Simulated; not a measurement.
# IrRb2F6, r2SCAN: a self-consistent calculation at fixed positions

Program: an electronic-structure code (development build), plane waves with its own PAW datasets. The cell matches entry 2216659 of the Crystallography Open Database, at 1.039 times its volume per atom.

## Input

Lengths are in Å, energies in eV and positions fractional. Keys for the starting density, mixing and convergence are left out.

```yaml
crystal:
  lattice:
    - [6.04807218, 0.0, 0.0]
    - [-3.02403609, 5.23778364, 0.0]
    - [0.0, 0.0, 4.85512797]
  atoms:
    - { symbol: Ir, position: [0.0, 0.0, 0.5] }
    - { symbol: Rb, position: [0.6667, 0.3333, 0.20338] }
    - { symbol: Rb, position: [0.3333, 0.6667, 0.79662] }
    - { symbol: F, position: [0.15652, 0.313, 0.2798] }
    - { symbol: F, position: [0.687, 0.84352, 0.2798] }
    - { symbol: F, position: [0.15648, 0.84348, 0.2798] }
    - { symbol: F, position: [0.313, 0.15652, 0.7202] }
    - { symbol: F, position: [0.84352, 0.687, 0.7202] }
    - { symbol: F, position: [0.84348, 0.15648, 0.7202] }
kpoints:
  mp_grid: { grid: [4, 4, 4], shift: [0.0, 0.0, 0.0] }
magnetization:
  spin_polarized: false
scf:
  occupations: { method: fermi_dirac }
  lower_state_search: "off"
hamiltonian:
  pseudopotentials: { kind: paw }
  xc: r2scan
basis:
  ecutwfc: 500
```

## Result

- Free energy: -23367.6080 eV per cell, -2596.4009 eV per atom (its zero depends on the PAW datasets)
- Energy extrapolated to zero smearing: -23367.4782 eV per cell
- Valence electrons: 77
- k-points at the start of the run: 24
- Spin: not polarised

Electrons near each atom are the smooth valence density's integral over a sphere (radii in Å: Ir 1.40, Rb 1.40, F 0.96). The spheres may overlap, only waves up to 11 Å⁻¹ are summed, and the values aren't ionic charges.

| Atom | Electrons |
|---|---|
| Ir 1 | 16.39 |
| Rb 2 | 7.44 |
| Rb 3 | 7.44 |
| F 4 | 6.73 |
| F 5 | 6.73 |
| F 6 | 6.73 |
| F 7 | 6.73 |
| F 8 | 6.73 |
| F 9 | 6.73 |

Long-wave Fourier components of the smooth valence density, as its integral over the cell times exp(-iG·r), in electrons:

| h k l | d, Å | Re | Im |
|---|---|---|---|
| 1 -1 0 | 5.238 | 16.5 | 0.00 |
| 0 1 0 | 5.238 | 16.5 | 0.00 |
| 1 0 0 | 5.238 | 16.5 | 0.00 |
| 0 0 1 | 4.855 | -16.8 | 0.00 |
| 1 -1 1 | 3.561 | -13.9 | 0.00 |
| 1 -1 -1 | 3.561 | -14.4 | 0.00 |
| 0 1 1 | 3.561 | -13.9 | 0.00 |
| 0 1 -1 | 3.561 | -14.4 | 0.00 |
| 1 0 1 | 3.561 | -14.4 | 0.00 |
| 1 0 -1 | 3.561 | -13.9 | 0.00 |
| 1 -2 0 | 3.024 | 7.56 | 0.01 |
| 2 -1 0 | 3.024 | 7.56 | -0.01 |
| 1 1 0 | 3.024 | 7.56 | 0.01 |
| 2 -2 0 | 2.619 | -9.86 | 0.00 |

This state isn't known to be the ground state.
